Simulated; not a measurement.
# Pd2ZnCd, r2SCAN: a self-consistent calculation at fixed positions

Program: an electronic-structure code (development build), plane waves with its own PAW datasets. The cell is a known structure type with other elements put in, then strained and with its atoms displaced. It was generated, and needn't be a real material.

## Input

Lengths are in Å, energies in eV and positions fractional. Keys for the starting density, mixing and convergence are left out.

```yaml
crystal:
  lattice:
    - [2.802018, -0.018631, 0.031239]
    - [-0.018631, 2.78798, -0.00393]
    - [0.07799, -0.009812, 7.092381]
  atoms:
    - { symbol: Pd, position: [0.498122, 0.504641, 0.232898] }
    - { symbol: Pd, position: [0.503144, 0.493613, 0.777676] }
    - { symbol: Zn, position: [0.011795, 0.005817, 0.99862] }
    - { symbol: Cd, position: [0.013201, 0.013343, 0.493703] }
kpoints:
  mp_grid: { grid: [6, 6, 3], shift: [0.0, 0.5, 0.5] }
magnetization:
  spin_polarized: false
scf:
  occupations: { method: fermi_dirac, width: 0.0405 }
  lower_state_search: "off"
hamiltonian:
  pseudopotentials: { kind: paw }
  xc: r2scan
basis:
  ecutwfc: 500
```

## Result

- Free energy: -25567.0112 eV per cell, -6391.7528 eV per atom (its zero depends on the PAW datasets)
- Energy extrapolated to zero smearing: -25567.0082 eV per cell
- Valence electrons: 68
- k-points at the start of the run: 54
- Spin: not polarised

Electrons near each atom are the smooth valence density's integral over a sphere (radii in Å: Pd 1.40, Zn 1.40, Cd 1.40). The spheres may overlap, only waves up to 11 Å⁻¹ are summed, and the values aren't ionic charges.

| Atom | Electrons |
|---|---|
| Pd 1 | 17.63 |
| Pd 2 | 17.60 |
| Zn 3 | 11.74 |
| Cd 4 | 19.10 |

Long-wave Fourier components of the smooth valence density, as its integral over the cell times exp(-iG·r), in electrons:

| h k l | d, Å | Re | Im |
|---|---|---|---|
| 0 0 1 | 7.091 | -2.64 | -0.79 |
| 0 0 2 | 3.546 | -1.17 | 3.03 |
| 1 0 0 | 2.801 | -1.18 | -1.59 |
| 0 1 0 | 2.788 | -1.11 | -1.49 |
| 1 0 1 | 2.625 | -7.61 | 0.14 |
| 0 1 -1 | 2.597 | -7.82 | 0.99 |
| 0 1 1 | 2.592 | -6.47 | 0.38 |
| 1 0 -1 | 2.586 | -6.78 | 0.75 |
| 0 0 3 | 2.364 | -11.3 | -0.36 |
| 1 0 2 | 2.222 | 33.7 | -1.59 |
| 0 1 -2 | 2.194 | 33.0 | -0.88 |
| 0 1 2 | 2.189 | 33.4 | -1.18 |
| 1 0 -2 | 2.175 | 32.9 | -1.26 |
| 1 -1 0 | 1.989 | 30.2 | -0.37 |

This state isn't known to be the ground state.
